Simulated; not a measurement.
# Sc3SnB, r2SCAN: a self-consistent calculation at fixed positions

Program: an electronic-structure code (development build), plane waves with its own PAW datasets. The cell is strained, with displaced atoms. It was generated, and needn't be a real material.

## Input

Lengths are in Å, energies in eV and positions fractional. Keys for the starting density, mixing and convergence are left out.

```yaml
crystal:
  lattice:
    - [4.577074, -0.023501, 0.034043]
    - [-0.023501, 4.520701, 0.024957]
    - [0.034043, 0.024957, 4.536843]
  atoms:
    - { symbol: Sc, position: [0.998715, 0.471917, 0.451461] }
    - { symbol: Sc, position: [0.467337, 0.999844, 0.500981] }
    - { symbol: Sc, position: [0.519009, 0.517517, 0.011248] }
    - { symbol: Sn, position: [0.979684, 0.000111, 0.038493] }
    - { symbol: B, position: [0.520994, 0.45491, 0.532674] }
kpoints:
  mp_grid: { grid: [4, 4, 4], shift: [0.0, 0.0, 0.5] }
magnetization:
  spin_polarized: false
scf:
  occupations: { method: fermi_dirac }
  lower_state_search: "off"
hamiltonian:
  pseudopotentials: { kind: paw }
  xc: r2scan
basis:
  ecutwfc: 500
```

## Result

- Free energy: -12619.5291 eV per cell, -2523.9058 eV per atom (its zero depends on the PAW datasets)
- Energy extrapolated to zero smearing: -12619.5135 eV per cell
- Valence electrons: 50
- k-points at the start of the run: 32
- Spin: not polarised

Electrons near each atom are the smooth valence density's integral over a sphere (radii in Å: Sc 1.40, Sn 1.40, B 1.15). The spheres may overlap, only waves up to 11 Å⁻¹ are summed, and the values aren't ionic charges.

| Atom | Electrons |
|---|---|
| Sc 1 | 9.71 |
| Sc 2 | 9.75 |
| Sc 3 | 9.70 |
| Sn 4 | 12.44 |
| B 5 | 3.11 |

Long-wave Fourier components of the smooth valence density, as its integral over the cell times exp(-iG·r), in electrons:

| h k l | d, Å | Re | Im |
|---|---|---|---|
| 1 0 0 | 4.577 | 0.28 | 1.08 |
| 0 0 1 | 4.536 | 0.19 | -5.17 |
| 0 1 0 | 4.520 | 0.39 | -1.25 |
| 1 0 1 | 3.246 | 4.03 | -1.07 |
| 1 -1 0 | 3.233 | 3.88 | 0.07 |
| 0 1 1 | 3.220 | 2.90 | 2.37 |
| 1 1 0 | 3.199 | 3.76 | -2.71 |
| 1 0 -1 | 3.198 | 3.38 | 6.90 |
| 0 1 -1 | 3.184 | 3.28 | 2.27 |
| 1 1 1 | 2.637 | 21.7 | 1.32 |
| 1 -1 1 | 2.636 | 22.8 | 1.33 |
| 1 -1 -1 | 2.630 | 21.6 | 1.83 |
| 1 1 -1 | 2.592 | 21.9 | 1.77 |
| 2 0 0 | 2.288 | 20.6 | 2.17 |

This state isn't known to be the ground state.
